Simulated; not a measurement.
# F6PtMn, a composed functional: a self-consistent calculation at fixed positions

Program: an electronic-structure code (development build), plane waves with its own PAW datasets. The cell is strained, with displaced atoms. It was generated, and needn't be a real material.

## Input

Lengths are in Å, energies in eV and positions fractional. Keys for the starting density, mixing and convergence are left out.

```yaml
crystal:
  lattice:
    - [4.80194, 0.049783, 0.085681]
    - [-2.357856, 4.493186, 0.062302]
    - [0.051103, -2.898909, 4.658271]
  atoms:
    - { symbol: F, position: [0.2501, 0.902761, 0.760822] }
    - { symbol: F, position: [0.871924, 0.111864, 0.759909] }
    - { symbol: F, position: [0.645209, 0.530686, 0.77088] }
    - { symbol: F, position: [0.790283, 0.124819, 0.262342] }
    - { symbol: F, position: [0.11173, 0.871961, 0.224173] }
    - { symbol: F, position: [0.347221, 0.492346, 0.249295] }
    - { symbol: Pt, position: [0.998178, 0.995066, 0.000226] }
    - { symbol: Mn, position: [0.481804, 0.977206, 0.489284] }
kpoints:
  mp_grid: { grid: [4, 5, 4], shift: [0.5, 0.5, 0.0] }
magnetization:
  spin_polarized: false
scf:
  occupations: { method: fermi_dirac, width: 0.1318 }
  lower_state_search: "off"
hamiltonian:
  pseudopotentials: { kind: paw }
  xc:
    exchange: { pbe: { weight: 1.0, kappa: 0.477, mu: 0.1852 } }
    correlation: lda
basis:
  ecutwfc: 420
```

## Result

- Free energy: -21326.2802 eV per cell, -2665.7850 eV per atom (its zero depends on the PAW datasets)
- Energy extrapolated to zero smearing: -21326.0705 eV per cell
- Valence electrons: 75
- k-points at the start of the run: 40
- Spin: not polarised

Electrons near each atom are the smooth valence density's integral over a sphere (radii in Å: F 0.96, Pt 1.40, Mn 1.40). The spheres may overlap, only waves up to 11 Å⁻¹ are summed, and the values aren't ionic charges.

| Atom | Electrons |
|---|---|
| F 1 | 6.86 |
| F 2 | 6.78 |
| F 3 | 6.72 |
| F 4 | 6.86 |
| F 5 | 6.84 |
| F 6 | 6.72 |
| Pt 7 | 18.43 |
| Mn 8 | 14.63 |

Long-wave Fourier components of the smooth valence density, as its integral over the cell times exp(-iG·r), in electrons:

| h k l | d, Å | Re | Im |
|---|---|---|---|
| 0 0 1 | 4.722 | 3.85 | -0.81 |
| 0 1 -1 | 4.244 | 2.52 | -0.62 |
| 1 0 0 | 4.149 | 4.54 | -1.11 |
| 1 -1 0 | 4.022 | 3.75 | 1.18 |
| 0 1 0 | 3.890 | 30.2 | 2.57 |
| 1 -1 1 | 3.629 | 30.9 | -1.24 |
| 1 0 -1 | 3.576 | 29.5 | 2.11 |
| 1 0 1 | 2.799 | 14.8 | -0.43 |
| 0 1 -2 | 2.725 | 12.9 | 0.93 |
| 1 -1 -1 | 2.698 | 14.0 | -3.01 |
| 1 1 -1 | 2.571 | 4.40 | 3.08 |
| 1 -2 1 | 2.528 | 6.15 | -2.22 |
| 0 1 1 | 2.452 | -0.85 | 0.30 |
| 2 -1 0 | 2.400 | 4.55 | 2.01 |

This state isn't known to be the ground state.
